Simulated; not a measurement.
# O6Ba2Fe2, PBE +U: a self-consistent calculation at fixed positions

Program: an electronic-structure code (development build), plane waves with its own PAW datasets. The cell is a known structure type with other elements put in, at an estimated volume. It was generated, and needn't be a real material.

## Input

Lengths are in Å, energies in eV and positions fractional. Keys for the starting density, mixing and convergence are left out.

```yaml
crystal:
  lattice:
    - [5.69973587, 0.0, 0.0]
    - [-2.84986794, 4.93612094, 0.0]
    - [0.0, 0.0, 4.81533697]
  symmetry: { detect: false, time_reversal: true }
  atoms:
    - { symbol: O, position: [0.1495, 0.299, 0.25] }
    - { symbol: O, position: [0.8505, 0.1495, 0.75] }
    - { symbol: O, position: [0.701, 0.8505, 0.25] }
    - { symbol: O, position: [0.8505, 0.701, 0.75] }
    - { symbol: O, position: [0.1495, 0.8505, 0.25] }
    - { symbol: O, position: [0.299, 0.1495, 0.75] }
    - { symbol: Ba, position: [0.3333, 0.6667, 0.75] }
    - { symbol: Ba, position: [0.6666, 0.3333, 0.25] }
    - { symbol: Fe, position: [0.0, 0.0, 0.0], spin: 4.0 }
    - { symbol: Fe, position: [0.0, 0.0, 0.5], spin: 4.0 }
kpoints:
  mp_grid: { grid: [4, 4, 4], shift: [0.0, 0.0, 0.0] }
magnetization:
  spin_polarized: true
scf:
  occupations: { method: fermi_dirac }
  lower_state_search: standard
hamiltonian:
  pseudopotentials: { kind: paw }
  xc: pbe
  hubbard:
    projectors: all-electron-ortho-atomic
    sites:
      - { species: Fe, l: d, u_eff: 2.86 }
      - { species: O, l: p, u_eff: 0.0 }
    v: [{ species: [Fe, O], l: [d, p], v: 0.74, r_cut: 2.286 }]
total_charge: 2
basis:
  ecutwfc: 420
```

## Result

- Free energy: -24287.1504 eV per cell, -2428.7150 eV per atom (its zero depends on the PAW datasets)
- Energy extrapolated to zero smearing: -24287.1499 eV per cell
- Valence electrons: 86
- k-points at the start of the run: 36
- Spin: collinear
- Total spin moment of the cell: about 0.0 μB

Electrons near each atom are the smooth valence density's integral over a sphere (radii in Å: O 0.95, Ba 1.40, Fe 1.40). The spheres may overlap, only waves up to 11 Å⁻¹ are summed, and the values aren't ionic charges. The spin moments are the program's own, from other spheres that don't overlap.

| Atom | Electrons | Spin moment, μB |
|---|---|---|
| O 1 | 5.55 | 0.00 |
| O 2 | 5.55 | 0.00 |
| O 3 | 5.55 | 0.00 |
| O 4 | 5.55 | 0.00 |
| O 5 | 5.55 | 0.00 |
| O 6 | 5.55 | 0.00 |
| Ba 7 | 7.26 | 0.00 |
| Ba 8 | 7.26 | 0.00 |
| Fe 9 | 16.95 | 2.36 |
| Fe 10 | 16.95 | -2.36 |

Long-wave Fourier components of the smooth valence density, as its integral over the cell times exp(-iG·r), in electrons:

| h k l | d, Å | Re | Im |
|---|---|---|---|
| 0 1 0 | 4.936 | 30.3 | 0.00 |
| 1 -1 0 | 4.936 | 30.3 | 0.00 |
| 1 0 0 | 4.936 | 30.3 | 0.00 |
| 0 1 1 | 3.447 | -1.17 | 0.00 |
| 0 1 -1 | 3.447 | 1.17 | 0.00 |
| 1 -1 1 | 3.447 | -1.16 | 0.00 |
| 1 -1 -1 | 3.447 | 1.16 | 0.00 |
| 1 0 1 | 3.447 | 1.16 | 0.00 |
| 1 0 -1 | 3.447 | -1.16 | 0.00 |
| 1 -2 0 | 2.850 | 20.1 | 0.00 |
| 1 1 0 | 2.850 | 20.1 | 0.00 |
| 2 -1 0 | 2.850 | 20.1 | 0.00 |
| 0 2 0 | 2.468 | 6.72 | 0.00 |
| 2 -2 0 | 2.468 | 6.73 | 0.00 |

This state isn't known to be the ground state.
